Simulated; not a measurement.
# Ca2Pb6, HSE06: a self-consistent calculation at fixed positions

Program: an electronic-structure code (development build), plane waves with its own PAW datasets. The cell is strained, with displaced atoms. It was generated, and needn't be a real material.

## Input

Lengths are in Å, energies in eV and positions fractional. Keys for the starting density, mixing and convergence are left out.

```yaml
crystal:
  lattice:
    - [9.751979, 0.175329, -0.218884]
    - [0.087664, 4.890584, -0.007974]
    - [-0.109442, -0.007974, 4.70304]
  atoms:
    - { symbol: Ca, position: [0.02493, 0.014444, 0.985161] }
    - { symbol: Ca, position: [0.502413, 0.004657, 0.997775] }
    - { symbol: Pb, position: [0.970653, 0.543964, 0.478102] }
    - { symbol: Pb, position: [0.50695, 0.504105, 0.552607] }
    - { symbol: Pb, position: [0.24484, 0.082489, 0.524755] }
    - { symbol: Pb, position: [0.728205, 0.06251, 0.45451] }
    - { symbol: Pb, position: [0.250636, 0.499171, 0.017748] }
    - { symbol: Pb, position: [0.719799, 0.521911, 0.000809] }
kpoints:
  mp_grid: { grid: [1, 3, 3], shift: [0, 0, 0] }
magnetization:
  spin_polarized: false
scf:
  occupations: { method: fermi_dirac, width: 0.0117 }
hamiltonian:
  pseudopotentials: { kind: paw }
  xc: hse06
basis:
  ecutwfc: 420
```

## Result

The hybrid ran on the mesh above. Its free energy and density were then corrected to a 2×4×4 mesh, by adding the change that a PBE run showed between the two meshes.

- Free energy: -75097.0418 eV per cell, -9387.1302 eV per atom (its zero depends on the PAW datasets)
- Valence electrons: 104
- k-points at the start of the run: 5
- Spin: not polarised

Electrons near each atom are the smooth valence density's integral over a sphere (radii in Å: Ca 1.40, Pb 1.40). The spheres may overlap, only waves up to 11 Å⁻¹ are summed, and the values aren't ionic charges.

| Atom | Electrons |
|---|---|
| Ca 1 | 8.40 |
| Ca 2 | 8.48 |
| Pb 3 | 12.02 |
| Pb 4 | 12.12 |
| Pb 5 | 12.08 |
| Pb 6 | 12.09 |
| Pb 7 | 12.07 |
| Pb 8 | 12.11 |

Long-wave Fourier components of the smooth valence density, as its integral over the cell times exp(-iG·r), in electrons:

| h k l | d, Å | Re | Im |
|---|---|---|---|
| 1 0 0 | 9.740 | -4.20 | 1.28 |
| 0 1 0 | 4.888 | -8.10 | -5.72 |
| 2 0 0 | 4.870 | -6.25 | -7.14 |
| 0 0 1 | 4.699 | -5.03 | 0.20 |
| 1 1 0 | 4.433 | -1.90 | -0.35 |
| 1 0 -1 | 4.310 | -4.89 | 0.61 |
| 1 -1 0 | 4.308 | 4.47 | -4.56 |
| 1 0 1 | 4.159 | 2.10 | -6.42 |
| 2 1 0 | 3.513 | -4.67 | 4.18 |
| 2 0 -1 | 3.461 | -4.37 | -9.17 |
| 0 1 -1 | 3.391 | -3.43 | 6.18 |
| 2 -1 0 | 3.390 | -1.09 | -11.7 |
| 0 1 1 | 3.384 | -3.34 | 4.06 |
| 2 0 1 | 3.307 | -3.67 | -0.50 |

This state isn't known to be the ground state.
